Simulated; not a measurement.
# GeCaP2O8, PBE: a self-consistent calculation at fixed positions

Program: an electronic-structure code (development build), plane waves with its own PAW datasets. The cell is a known structure type with other elements put in, at an estimated volume. It was generated, and needn't be a real material.

## Input

Lengths are in Å, energies in eV and positions fractional. Keys for the starting density, mixing and convergence are left out.

```yaml
crystal:
  lattice:
    - [3.878066, 2.499664, 0.0]
    - [3.878066, -2.499664, 0.0]
    - [0.513859, 0.0, -7.232388]
  atoms:
    - { symbol: Ge, position: [0.0, 0.0, 0.0] }
    - { symbol: Ca, position: [0.0, 0.0, 0.5] }
    - { symbol: P, position: [0.3665, 0.3665, 0.794] }
    - { symbol: P, position: [0.6335, 0.6335, 0.206] }
    - { symbol: O, position: [0.232, 0.232, 0.9533] }
    - { symbol: O, position: [0.768, 0.768, 0.0467] }
    - { symbol: O, position: [0.3095, 0.3095, 0.6023] }
    - { symbol: O, position: [0.6905, 0.6905, 0.3977] }
    - { symbol: O, position: [0.7283, 0.2341, 0.8132] }
    - { symbol: O, position: [0.7659, 0.2717, 0.1868] }
    - { symbol: O, position: [0.2717, 0.7659, 0.1868] }
    - { symbol: O, position: [0.2341, 0.7283, 0.8132] }
kpoints:
  mp_grid: { grid: [4, 4, 3], shift: [0.0, 0.0, 0.5] }
magnetization:
  spin_polarized: false
scf:
  occupations: { method: gaussian, width: 0.2488 }
  lower_state_search: "off"
hamiltonian:
  pseudopotentials: { kind: paw }
  xc: pbe
basis:
  ecutwfc: 420
```

## Result

- Free energy: -12169.7122 eV per cell, -1014.1427 eV per atom (its zero depends on the PAW datasets)
- Energy extrapolated to zero smearing: -12169.7122 eV per cell
- Valence electrons: 82
- k-points at the start of the run: 17
- Spin: not polarised

Electrons near each atom are the smooth valence density's integral over a sphere (radii in Å: Ge 1.40, Ca 1.40, P 1.39, O 0.95). The spheres may overlap, only waves up to 11 Å⁻¹ are summed, and the values aren't ionic charges.

| Atom | Electrons |
|---|---|
| Ge 1 | 14.90 |
| Ca 2 | 8.27 |
| P 3 | 10.35 |
| P 4 | 10.35 |
| O 5 | 6.04 |
| O 6 | 6.04 |
| O 7 | 5.92 |
| O 8 | 5.92 |
| O 9 | 5.98 |
| O 10 | 5.98 |
| O 11 | 5.98 |
| O 12 | 5.98 |

Long-wave Fourier components of the smooth valence density, as its integral over the cell times exp(-iG·r), in electrons:

| h k l | d, Å | Re | Im |
|---|---|---|---|
| 0 0 1 | 7.232 | 16.9 | 0.00 |
| 0 1 0 | 4.199 | 11.4 | 0.00 |
| 1 0 0 | 4.199 | 11.4 | 0.00 |
| 1 1 0 | 3.868 | 19.0 | 0.00 |
| 0 1 1 | 3.693 | 18.8 | 0.00 |
| 1 0 1 | 3.693 | 18.8 | 0.00 |
| 0 0 2 | 3.616 | 10.2 | 0.00 |
| 0 1 -1 | 3.572 | -4.43 | 0.00 |
| 1 0 -1 | 3.572 | -4.43 | 0.00 |
| 1 1 1 | 3.516 | -3.69 | 0.00 |
| 1 1 -1 | 3.315 | 18.5 | 0.00 |
| 0 1 2 | 2.794 | 13.9 | 0.00 |
| 1 0 2 | 2.794 | 13.9 | 0.00 |
| 1 1 2 | 2.740 | -3.40 | 0.00 |

This state isn't known to be the ground state.
